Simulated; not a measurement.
# Ag3S4C4N4, a composed functional: a self-consistent calculation at fixed positions

Program: an electronic-structure code (development build), plane waves with its own PAW datasets. The cell is a crystal's, with a point defect. It was generated, and needn't be a real material.

## Input

Lengths are in Å, energies in eV and positions fractional. Keys for the starting density, mixing and convergence are left out.

```yaml
crystal:
  lattice:
    - [4.276057, 4.099157, -0.261223]
    - [4.159234, -3.970737, -0.029628]
    - [0.7859, 0.244979, -8.218164]
  atoms:
    - { symbol: Ag, position: [0.456746, 0.75801, 0.910068] }
    - { symbol: Ag, position: [0.245237, 0.5353, 0.597968] }
    - { symbol: Ag, position: [0.748248, 0.452401, 0.410043] }
    - { symbol: S, position: [0.703997, 0.767568, 0.195937] }
    - { symbol: S, position: [0.230657, 0.295821, 0.309174] }
    - { symbol: S, position: [0.293373, 0.232632, 0.804423] }
    - { symbol: S, position: [0.767275, 0.709326, 0.689191] }
    - { symbol: C, position: [0.956877, 0.754344, 0.105243] }
    - { symbol: C, position: [0.23818, 0.050612, 0.39634] }
    - { symbol: C, position: [0.046486, 0.251424, 0.890864] }
    - { symbol: C, position: [0.750073, 0.960392, 0.601066] }
    - { symbol: "N", position: [0.137869, 0.733295, 0.047948] }
    - { symbol: "N", position: [0.263637, 0.857814, 0.45915] }
    - { symbol: "N", position: [0.865932, 0.258755, 0.948984] }
    - { symbol: "N", position: [0.737701, 0.134729, 0.539166] }
kpoints:
  mp_grid: { grid: [3, 3, 3], shift: [0.0, 0.5, 0.5] }
magnetization:
  spin_polarized: false
scf:
  occupations: { method: fermi_dirac, width: 0.0771 }
  lower_state_search: "off"
hamiltonian:
  pseudopotentials: { kind: paw }
  xc: { exchange: { rpbe: 0.48, slater: 0.52 }, correlation: pbesol }
total_charge: -1
basis:
  ecutwfc: 420
```

## Result

- Free energy: -28522.1955 eV per cell, -1901.4797 eV per atom (its zero depends on the PAW datasets)
- Energy extrapolated to zero smearing: -28522.1955 eV per cell
- Valence electrons: 118
- k-points at the start of the run: 14
- Spin: not polarised

Electrons near each atom are the smooth valence density's integral over a sphere (radii in Å: Ag 1.40, S 1.32, C 1.06, N 1.02). The spheres may overlap, only waves up to 11 Å⁻¹ are summed, and the values aren't ionic charges.

| Atom | Electrons |
|---|---|
| Ag 1 | 18.08 |
| Ag 2 | 18.09 |
| Ag 3 | 18.09 |
| S 4 | 5.79 |
| S 5 | 5.81 |
| S 6 | 5.92 |
| S 7 | 5.82 |
| C 8 | 5.17 |
| C 9 | 4.87 |
| C 10 | 5.29 |
| C 11 | 5.22 |
| N 12 | 5.49 |
| N 13 | 5.25 |
| N 14 | 5.41 |
| N 15 | 5.52 |

Long-wave Fourier components of the smooth valence density, as its integral over the cell times exp(-iG·r), in electrons:

| h k l | d, Å | Re | Im |
|---|---|---|---|
| 0 0 1 | 8.177 | -15.1 | 10.3 |
| 1 0 0 | 5.872 | -5.55 | -4.66 |
| 0 1 0 | 5.738 | -21.4 | 15.2 |
| 1 0 1 | 5.096 | 9.58 | -12.2 |
| 0 1 1 | 4.807 | 10.9 | 14.2 |
| 0 1 -1 | 4.594 | 22.0 | 14.5 |
| 1 0 -1 | 4.499 | -16.7 | 3.62 |
| 1 1 0 | 4.184 | 4.15 | -14.1 |
| 0 0 2 | 4.088 | 23.0 | 13.3 |
| 1 -1 0 | 4.029 | -8.41 | 15.1 |
| 1 1 1 | 3.935 | -11.1 | -11.2 |
| 1 -1 1 | 3.697 | -24.4 | 9.18 |
| 1 0 2 | 3.582 | -7.53 | -12.5 |
| 1 1 -1 | 3.545 | 4.32 | -12.3 |

This state isn't known to be the ground state.
